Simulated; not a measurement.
# S4GaInCd, PBE: a self-consistent calculation at fixed positions

Program: an electronic-structure code (development build), plane waves with its own PAW datasets. The cell is strained, with displaced atoms. It was generated, and needn't be a real material.

## Input

Lengths are in Å, energies in eV and positions fractional. Keys for the starting density, mixing and convergence are left out.

```yaml
crystal:
  lattice:
    - [3.866516, -0.008364, -0.051247]
    - [-1.940501, 3.360796, -0.007241]
    - [-0.166569, -0.123347, 12.521882]
  atoms:
    - { symbol: S, position: [0.93889, 0.98138, 0.355641] }
    - { symbol: S, position: [0.417898, 0.684478, 0.101856] }
    - { symbol: Ga, position: [0.329926, 0.57692, 0.273974] }
    - { symbol: In, position: [0.368646, 0.654236, 0.811833] }
    - { symbol: Cd, position: [0.960083, 0.867504, 0.526965] }
    - { symbol: S, position: [0.649631, 0.315328, 0.932172] }
    - { symbol: S, position: [0.375467, 0.701211, 0.588547] }
kpoints:
  mp_grid: { grid: [5, 5, 2], shift: [0.5, 0.0, 0.5] }
magnetization:
  spin_polarized: false
scf:
  occupations: { method: fermi_dirac, width: 0.0175 }
  lower_state_search: "off"
hamiltonian:
  pseudopotentials: { kind: paw }
  xc: pbe
basis:
  ecutwfc: 420
```

## Result

- Free energy: -21243.0574 eV per cell, -3034.7225 eV per atom (its zero depends on the PAW datasets)
- Energy extrapolated to zero smearing: -21243.0567 eV per cell
- Valence electrons: 70
- k-points at the start of the run: 25
- Spin: not polarised

Electrons near each atom are the smooth valence density's integral over a sphere (radii in Å: S 1.32, Ga 1.40, In 1.40, Cd 1.40). The spheres may overlap, only waves up to 11 Å⁻¹ are summed, and the values aren't ionic charges.

| Atom | Electrons |
|---|---|
| S 1 | 5.59 |
| S 2 | 5.14 |
| Ga 3 | 12.18 |
| In 4 | 11.31 |
| Cd 5 | 19.45 |
| S 6 | 5.09 |
| S 7 | 5.74 |

Long-wave Fourier components of the smooth valence density, as its integral over the cell times exp(-iG·r), in electrons:

| h k l | d, Å | Re | Im |
|---|---|---|---|
| 0 0 1 | 12.517 | -14.8 | -0.23 |
| 0 0 2 | 6.258 | 3.65 | 4.39 |
| 0 0 3 | 4.172 | -14.5 | 15.8 |
| 1 -1 0 | 3.357 | 10.0 | 13.7 |
| 0 1 0 | 3.356 | -3.66 | 25.2 |
| 1 0 0 | 3.343 | 0.01 | -10.9 |
| 0 1 -1 | 3.258 | -11.0 | -14.4 |
| 1 0 -1 | 3.256 | -15.2 | -1.51 |
| 1 -1 -1 | 3.253 | -19.9 | 9.72 |
| 1 -1 1 | 3.231 | -9.04 | 3.10 |
| 0 1 1 | 3.226 | -14.8 | -8.37 |
| 1 0 1 | 3.204 | -21.2 | -3.15 |
| 0 0 4 | 3.129 | 11.2 | -24.0 |
| 1 0 -2 | 2.990 | 15.2 | 18.5 |

This state isn't known to be the ground state.
